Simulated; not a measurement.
# Lu4Cd4Sb6, r2SCAN: a self-consistent calculation at fixed positions

Program: an electronic-structure code (development build), plane waves with its own PAW datasets. The cell is a known structure type with other elements put in, at an estimated volume. It was generated, and needn't be a real material.

## Input

Lengths are in Å, energies in eV and positions fractional. Keys for the starting density, mixing and convergence are left out.

```yaml
crystal:
  lattice:
    - [0.0, 4.508883, 0.0]
    - [8.318863, -2.254441, 0.0]
    - [-0.888133, 2.254441, -10.03656]
  atoms:
    - { symbol: Lu, position: [0.26879, 0.86694, 0.32936] }
    - { symbol: Lu, position: [0.73121, 0.13306, 0.67064] }
    - { symbol: Lu, position: [0.39372, 0.74016, 0.95272] }
    - { symbol: Lu, position: [0.60628, 0.25984, 0.04728] }
    - { symbol: Cd, position: [0.04587, 0.77647, 0.68473] }
    - { symbol: Cd, position: [0.95413, 0.22353, 0.31527] }
    - { symbol: Cd, position: [0.40805, 0.47457, 0.65847] }
    - { symbol: Cd, position: [0.59195, 0.52543, 0.34153] }
    - { symbol: Sb, position: [0.08043, 0.04242, 0.88156] }
    - { symbol: Sb, position: [0.91957, 0.95758, 0.11844] }
    - { symbol: Sb, position: [0.15973, 0.50411, 0.18465] }
    - { symbol: Sb, position: [0.84027, 0.49589, 0.81535] }
    - { symbol: Sb, position: [0.37301, 0.21705, 0.47103] }
    - { symbol: Sb, position: [0.62699, 0.78295, 0.52897] }
kpoints:
  mp_grid: { grid: [4, 2, 2], shift: [0.0, 0.0, 0.0] }
magnetization:
  spin_polarized: false
scf:
  occupations: { method: cold, width: 0.2177 }
  lower_state_search: "off"
hamiltonian:
  pseudopotentials: { kind: paw }
  xc: r2scan
basis:
  ecutwfc: 500
```

## Result

- Free energy: -131046.7764 eV per cell, -9360.4840 eV per atom (its zero depends on the PAW datasets)
- Energy extrapolated to zero smearing: -131046.7803 eV per cell
- Valence electrons: 270
- k-points at the start of the run: 12
- Spin: not polarised

Electrons near each atom are the smooth valence density's integral over a sphere (radii in Å: Lu 1.40, Cd 1.40, Sb 1.40). The spheres may overlap, only waves up to 11 Å⁻¹ are summed, and the values aren't ionic charges.

| Atom | Electrons |
|---|---|
| Lu 1 | 22.74 |
| Lu 2 | 22.74 |
| Lu 3 | 22.70 |
| Lu 4 | 22.70 |
| Cd 5 | 18.87 |
| Cd 6 | 18.87 |
| Cd 7 | 18.85 |
| Cd 8 | 18.85 |
| Sb 9 | 13.31 |
| Sb 10 | 13.31 |
| Sb 11 | 13.30 |
| Sb 12 | 13.30 |
| Sb 13 | 13.34 |
| Sb 14 | 13.34 |

Long-wave Fourier components of the smooth valence density, as its integral over the cell times exp(-iG·r), in electrons:

| h k l | d, Å | Re | Im |
|---|---|---|---|
| 0 0 1 | 10.037 | -8.99 | 0.00 |
| 0 1 0 | 8.287 | 2.31 | 0.00 |
| 0 1 -1 | 6.686 | 13.8 | 0.00 |
| 0 1 1 | 6.130 | -8.16 | 0.00 |
| 0 0 2 | 5.018 | -17.0 | 0.00 |
| 0 1 -2 | 4.471 | 29.3 | 0.00 |
| 1 -1 1 | 4.272 | -16.4 | 0.00 |
| 1 0 0 | 4.272 | -16.4 | 0.00 |
| 1 -1 0 | 4.232 | -8.43 | 0.00 |
| 1 0 1 | 4.232 | -8.43 | 0.00 |
| 0 2 0 | 4.143 | -22.5 | 0.00 |
| 0 1 2 | 4.134 | -0.71 | 0.00 |
| 0 2 -1 | 3.955 | -20.6 | 0.00 |
| 0 2 1 | 3.716 | 24.0 | 0.00 |

This state isn't known to be the ground state.
